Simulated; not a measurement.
# FeAu2Se4, r2SCAN: a self-consistent calculation at fixed positions

Program: an electronic-structure code (development build), plane waves with its own PAW datasets. The cell is a known structure type with other elements put in, at an estimated volume. It was generated, and needn't be a real material.

## Input

Lengths are in Å, energies in eV and positions fractional. Keys for the starting density, mixing and convergence are left out.

```yaml
crystal:
  lattice:
    - [3.811672, 0.0, 0.0]
    - [-1.905836, 3.301008, 0.0]
    - [0.0, 0.0, 12.576222]
  atoms:
    - { symbol: Fe, position: [0.0, 0.0, 0.5] }
    - { symbol: Au, position: [0.3333, 0.6667, 0.2092] }
    - { symbol: Au, position: [0.6667, 0.3333, 0.7908] }
    - { symbol: Se, position: [0.3333, 0.6667, 0.8694] }
    - { symbol: Se, position: [0.6667, 0.3333, 0.1306] }
    - { symbol: Se, position: [0.3333, 0.6667, 0.3927] }
    - { symbol: Se, position: [0.6667, 0.3333, 0.6073] }
kpoints:
  mp_grid: { grid: [5, 5, 2], shift: [0.0, 0.0, 0.5] }
magnetization:
  spin_polarized: false
scf:
  occupations: { method: cold, width: 0.1052 }
  lower_state_search: "off"
hamiltonian:
  pseudopotentials: { kind: paw }
  xc: r2scan
basis:
  ecutwfc: 500
```

## Result

- Free energy: -52723.1684 eV per cell, -7531.8812 eV per atom (its zero depends on the PAW datasets)
- Energy extrapolated to zero smearing: -52723.1733 eV per cell
- Valence electrons: 118
- k-points at the start of the run: 15
- Spin: not polarised

Electrons near each atom are the smooth valence density's integral over a sphere (radii in Å: Fe 1.40, Au 1.40, Se 1.40). The spheres may overlap, only waves up to 11 Å⁻¹ are summed, and the values aren't ionic charges.

| Atom | Electrons |
|---|---|
| Fe 1 | 15.41 |
| Au 2 | 18.16 |
| Au 3 | 18.16 |
| Se 4 | 15.21 |
| Se 5 | 15.21 |
| Se 6 | 15.16 |
| Se 7 | 15.16 |

Long-wave Fourier components of the smooth valence density, as its integral over the cell times exp(-iG·r), in electrons:

| h k l | d, Å | Re | Im |
|---|---|---|---|
| 0 0 1 | 12.576 | -9.40 | 0.00 |
| 0 0 2 | 6.288 | -10.3 | 0.00 |
| 0 0 3 | 4.192 | -42.2 | 0.00 |
| 0 1 0 | 3.301 | -23.6 | 0.00 |
| 1 0 0 | 3.301 | -23.6 | 0.00 |
| 1 -1 0 | 3.301 | -23.6 | 0.00 |
| 0 1 1 | 3.193 | 4.67 | 0.00 |
| 0 1 -1 | 3.193 | -32.3 | 0.00 |
| 1 0 1 | 3.193 | -32.3 | 0.00 |
| 1 0 -1 | 3.193 | 4.67 | 0.00 |
| 1 -1 1 | 3.193 | 4.66 | 0.00 |
| 1 -1 -1 | 3.193 | -32.3 | 0.00 |
| 0 0 4 | 3.144 | -17.9 | 0.00 |
| 0 1 2 | 2.923 | -7.20 | 0.00 |

This state isn't known to be the ground state.
